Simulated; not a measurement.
# C8Sc6Ir2, PBE: a self-consistent calculation at fixed positions

Program: an electronic-structure code (development build), plane waves with its own PAW datasets. The cell is strained, with displaced atoms. It was generated, and needn't be a real material.

## Input

Lengths are in Å, energies in eV and positions fractional. Keys for the starting density, mixing and convergence are left out.

```yaml
crystal:
  lattice:
    - [5.659772, -0.016425, 0.006498]
    - [2.847838, -6.177263, 0.0203]
    - [1.491902, 0.010695, -5.449929]
  atoms:
    - { symbol: C, position: [0.291273, 0.277657, 0.920816] }
    - { symbol: C, position: [0.471786, 0.258725, 0.069244] }
    - { symbol: C, position: [0.690961, 0.753053, 0.076687] }
    - { symbol: C, position: [0.557295, 0.72713, 0.907289] }
    - { symbol: C, position: [0.020042, 0.759741, 0.4325] }
    - { symbol: C, position: [0.208677, 0.761177, 0.584825] }
    - { symbol: C, position: [0.944105, 0.250953, 0.574487] }
    - { symbol: C, position: [0.788865, 0.243381, 0.435795] }
    - { symbol: Sc, position: [0.198961, 0.626397, 0.008337] }
    - { symbol: Sc, position: [0.812875, 0.369416, 0.010094] }
    - { symbol: Sc, position: [0.28988, 0.397219, 0.498154] }
    - { symbol: Sc, position: [0.691802, 0.59285, 0.520379] }
    - { symbol: Sc, position: [0.781864, 0.000255, 0.769714] }
    - { symbol: Sc, position: [0.212485, 0.00037, 0.261146] }
    - { symbol: Ir, position: [0.261412, 0.998842, 0.736686] }
    - { symbol: Ir, position: [0.743101, 0.994101, 0.290975] }
kpoints:
  mp_grid: { grid: [4, 3, 4], shift: [0.0, 0.5, 0.5] }
magnetization:
  spin_polarized: false
scf:
  occupations: { method: fermi_dirac }
  lower_state_search: "off"
hamiltonian:
  pseudopotentials: { kind: paw }
  xc: pbe
basis:
  ecutwfc: 420
```

## Result

- Free energy: -38699.4124 eV per cell, -2418.7133 eV per atom (its zero depends on the PAW datasets)
- Energy extrapolated to zero smearing: -38699.3434 eV per cell
- Valence electrons: 132
- k-points at the start of the run: 24
- Spin: not polarised

Electrons near each atom are the smooth valence density's integral over a sphere (radii in Å: C 1.06, Sc 1.40, Ir 1.40). The spheres may overlap, only waves up to 11 Å⁻¹ are summed, and the values aren't ionic charges.

| Atom | Electrons |
|---|---|
| C 1 | 4.03 |
| C 2 | 4.08 |
| C 3 | 4.03 |
| C 4 | 4.12 |
| C 5 | 4.14 |
| C 6 | 4.08 |
| C 7 | 4.37 |
| C 8 | 4.39 |
| Sc 9 | 9.83 |
| Sc 10 | 9.82 |
| Sc 11 | 9.75 |
| Sc 12 | 9.91 |
| Sc 13 | 10.04 |
| Sc 14 | 9.99 |
| Ir 15 | 16.26 |
| Ir 16 | 16.37 |

Long-wave Fourier components of the smooth valence density, as its integral over the cell times exp(-iG·r), in electrons:

| h k l | d, Å | Re | Im |
|---|---|---|---|
| 0 1 0 | 6.169 | 19.5 | -0.02 |
| 0 0 1 | 5.452 | -4.56 | 1.44 |
| 1 1 0 | 5.006 | 5.18 | -0.20 |
| 1 0 0 | 4.980 | 2.66 | 0.79 |
| 1 1 1 | 4.224 | 14.0 | -0.35 |
| 1 0 1 | 4.221 | 9.87 | -2.31 |
| 0 1 -1 | 4.096 | -2.73 | 0.35 |
| 0 1 1 | 4.074 | -3.78 | -0.18 |
| 1 1 -1 | 3.314 | -12.2 | 0.25 |
| 1 0 -1 | 3.301 | -12.5 | 0.33 |
| 1 2 0 | 3.296 | 0.73 | 0.85 |
| 1 -1 0 | 3.274 | 1.25 | 1.21 |
| 0 2 0 | 3.084 | 18.3 | 2.05 |
| 1 2 1 | 3.036 | -7.88 | 0.60 |

This state isn't known to be the ground state.
